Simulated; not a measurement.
# Mo2Sn, r2SCAN: a self-consistent calculation at fixed positions

Program: an electronic-structure code (development build), plane waves with its own PAW datasets. The cell is a crystal's, with a point defect. It was generated, and needn't be a real material.

## Input

Lengths are in Å, energies in eV and positions fractional. Keys for the starting density, mixing and convergence are left out.

```yaml
crystal:
  lattice:
    - [0.008493, 3.215248, 3.247583]
    - [3.207569, 0.005283, 3.250793]
    - [3.195576, 3.206464, 0.017276]
  atoms:
    - { symbol: Mo, position: [0.266869, 0.237545, 0.269399] }
    - { symbol: Mo, position: [0.76832, 0.732893, 0.76222] }
    - { symbol: Sn, position: [0.047953, 0.00072, 0.02224] }
kpoints:
  mp_grid: { grid: [5, 5, 5], shift: [0.0, 0.0, 0.0] }
magnetization:
  spin_polarized: false
scf:
  occupations: { method: cold, width: 0.2989 }
  lower_state_search: "off"
hamiltonian:
  pseudopotentials: { kind: paw }
  xc: r2scan
basis:
  ecutwfc: 500
```

## Result

- Free energy: -15969.8081 eV per cell, -5323.2694 eV per atom (its zero depends on the PAW datasets)
- Energy extrapolated to zero smearing: -15969.7746 eV per cell
- Valence electrons: 42
- k-points at the start of the run: 63
- Spin: not polarised

Electrons near each atom are the smooth valence density's integral over a sphere (radii in Å: Mo 1.40, Sn 1.40). The spheres may overlap, only waves up to 11 Å⁻¹ are summed, and the values aren't ionic charges.

| Atom | Electrons |
|---|---|
| Mo 1 | 12.40 |
| Mo 2 | 12.41 |
| Sn 3 | 12.69 |

Long-wave Fourier components of the smooth valence density, as its integral over the cell times exp(-iG·r), in electrons:

| h k l | d, Å | Re | Im |
|---|---|---|---|
| 1 1 1 | 3.724 | 9.27 | -4.24 |
| 0 1 0 | 3.716 | 9.31 | -0.08 |
| 1 0 0 | 3.711 | 9.22 | -2.87 |
| 0 0 1 | 3.698 | 9.03 | -1.29 |
| 1 1 0 | 3.240 | -8.19 | -2.37 |
| 1 0 1 | 3.208 | -8.17 | -0.32 |
| 0 1 1 | 3.197 | -7.74 | -1.15 |
| 2 1 1 | 2.285 | 15.1 | -6.62 |
| 1 2 1 | 2.283 | 16.3 | -2.94 |
| 0 1 -1 | 2.275 | 16.6 | 2.88 |
| 1 0 -1 | 2.269 | 16.7 | -1.10 |
| 1 -1 0 | 2.266 | 16.3 | -3.94 |
| 1 1 2 | 2.263 | 15.5 | -5.65 |
| 2 2 1 | 1.956 | 3.23 | -3.33 |

This state isn't known to be the ground state.
